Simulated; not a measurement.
# Ce2Er2Si2, BLYP +U: a self-consistent calculation at fixed positions

Program: an electronic-structure code (development build), plane waves with its own PAW datasets. The cell is a known structure type with other elements put in, at an estimated volume. It was generated, and needn't be a real material.

## Input

Lengths are in Å, energies in eV and positions fractional. Keys for the starting density, mixing and convergence are left out.

```yaml
crystal:
  lattice:
    - [0.0, 4.416424, 0.0]
    - [4.416424, 0.0, 0.0]
    - [2.208212, 2.208212, -8.113059]
  atoms:
    - { symbol: Ce, position: [0.5, 0.0, 0.0] }
    - { symbol: Ce, position: [0.0, 0.5, 0.0] }
    - { symbol: Er, position: [0.326, 0.326, 0.348] }
    - { symbol: Er, position: [0.674, 0.674, 0.652] }
    - { symbol: Si, position: [0.124, 0.124, 0.752] }
    - { symbol: Si, position: [0.876, 0.876, 0.248] }
kpoints:
  mp_grid: { grid: [4, 4, 3], shift: [0.5, 0.5, 0.5] }
magnetization:
  spin_polarized: false
scf:
  occupations: { method: fermi_dirac }
hamiltonian:
  pseudopotentials: { kind: paw }
  xc: blyp
  hubbard:
    projectors: all-electron-ortho-atomic
    sites: [{ species: Ce, l: f, u_eff: 5.85 }]
basis:
  ecutwfc: 420
```

## Result

- Free energy: -38683.6256 eV per cell, -6447.2709 eV per atom (its zero depends on the PAW datasets)
- Energy extrapolated to zero smearing: -38682.9981 eV per cell
- Valence electrons: 76
- k-points at the start of the run: 16
- Spin: not polarised

Electrons near each atom are the smooth valence density's integral over a sphere (radii in Å: Ce 1.40, Er 1.40, Si 1.40). The spheres may overlap, only waves up to 11 Å⁻¹ are summed, and the values aren't ionic charges.

| Atom | Electrons |
|---|---|
| Ce 1 | 9.54 |
| Ce 2 | 9.54 |
| Er 3 | 19.94 |
| Er 4 | 19.94 |
| Si 5 | 3.35 |
| Si 6 | 3.35 |

Eigenvalues of the Hubbard occupation matrices (for one spin):

- Ce 1 4f: 0.01 0.01 0.02 0.02 0.02 0.03 0.29
- Ce 2 4f: 0.01 0.01 0.02 0.02 0.02 0.03 0.29

Long-wave Fourier components of the smooth valence density, as its integral over the cell times exp(-iG·r), in electrons:

| h k l | d, Å | Re | Im |
|---|---|---|---|
| 0 0 1 | 8.113 | -2.78 | 0.00 |
| 0 1 0 | 4.261 | -12.8 | 0.00 |
| 0 1 1 | 4.261 | -12.8 | 0.00 |
| 1 0 0 | 4.261 | -12.8 | 0.00 |
| 1 0 1 | 4.261 | -12.8 | 0.00 |
| 0 0 2 | 4.056 | -2.08 | 0.00 |
| 0 1 2 | 3.421 | 28.9 | 0.00 |
| 0 1 -1 | 3.421 | 28.9 | 0.00 |
| 1 0 2 | 3.421 | 28.9 | 0.00 |
| 1 0 -1 | 3.421 | 28.9 | 0.00 |
| 1 1 1 | 3.123 | 22.9 | 0.00 |
| 1 -1 0 | 3.123 | 22.9 | 0.00 |
| 1 1 0 | 2.914 | -25.0 | 0.00 |
| 1 1 2 | 2.914 | -25.0 | 0.00 |

This state isn't known to be the ground state.
